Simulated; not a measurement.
# ReTmO6Ba2, r2SCAN: a self-consistent calculation at fixed positions

Program: an electronic-structure code (development build), plane waves with its own PAW datasets. The cell is strained, with displaced atoms. It was generated, and needn't be a real material.

## Input

Lengths are in Å, energies in eV and positions fractional. Keys for the starting density, mixing and convergence are left out.

```yaml
crystal:
  lattice:
    - [0.002826, 4.209552, 4.199594]
    - [4.203811, 0.003697, 4.198723]
    - [4.230099, 4.234969, -0.022591]
  atoms:
    - { symbol: Re, position: [0.986493, 0.009325, 0.01411] }
    - { symbol: Tm, position: [0.492247, 0.509277, 0.498779] }
    - { symbol: O, position: [0.751481, 0.248087, 0.259679] }
    - { symbol: O, position: [0.248859, 0.754243, 0.245149] }
    - { symbol: O, position: [0.234275, 0.758331, 0.758781] }
    - { symbol: O, position: [0.735452, 0.251435, 0.752625] }
    - { symbol: O, position: [0.242022, 0.26069, 0.754982] }
    - { symbol: O, position: [0.748325, 0.755542, 0.242227] }
    - { symbol: Ba, position: [0.255724, 0.240016, 0.255318] }
    - { symbol: Ba, position: [0.757514, 0.745803, 0.753268] }
kpoints:
  mp_grid: { grid: [4, 4, 4], shift: [0.0, 0.0, 0.0] }
magnetization:
  spin_polarized: false
scf:
  occupations: { method: methfessel_paxton, width: 0.0436 }
  lower_state_search: standard
hamiltonian:
  pseudopotentials: { kind: paw }
  xc: r2scan
basis:
  ecutwfc: 500
```

## Result

- Free energy: -39153.7231 eV per cell, -3915.3723 eV per atom (its zero depends on the PAW datasets)
- Energy extrapolated to zero smearing: -39153.7234 eV per cell
- Valence electrons: 94
- k-points at the start of the run: 36
- Spin: not polarised

Electrons near each atom are the smooth valence density's integral over a sphere (radii in Å: Re 1.40, Tm 1.40, O 0.95, Ba 1.40). The spheres may overlap, only waves up to 11 Å⁻¹ are summed, and the values aren't ionic charges.

| Atom | Electrons |
|---|---|
| Re 1 | 13.54 |
| Tm 2 | 21.52 |
| O 3 | 5.70 |
| O 4 | 5.70 |
| O 5 | 5.67 |
| O 6 | 5.67 |
| O 7 | 5.68 |
| O 8 | 5.69 |
| Ba 9 | 7.36 |
| Ba 10 | 7.36 |

Long-wave Fourier components of the smooth valence density, as its integral over the cell times exp(-iG·r), in electrons:

| h k l | d, Å | Re | Im |
|---|---|---|---|
| 0 0 1 | 4.896 | -7.38 | -1.08 |
| 1 1 1 | 4.861 | -9.15 | -0.62 |
| 1 0 0 | 4.857 | -7.53 | 0.00 |
| 0 1 0 | 4.856 | -7.42 | 0.47 |
| 1 0 1 | 4.220 | 28.5 | 1.44 |
| 0 1 1 | 4.215 | 28.4 | -2.41 |
| 1 1 0 | 4.210 | 28.5 | 0.88 |
| 1 1 2 | 2.993 | 21.4 | -1.07 |
| 0 1 -1 | 2.988 | 21.3 | 0.79 |
| 1 0 -1 | 2.987 | 21.3 | 1.18 |
| 2 1 1 | 2.973 | 21.3 | -0.38 |
| 1 -1 0 | 2.972 | 21.1 | 1.78 |
| 1 2 1 | 2.971 | 21.2 | -0.53 |
| 1 0 2 | 2.554 | -7.53 | -1.50 |

This state isn't known to be the ground state.
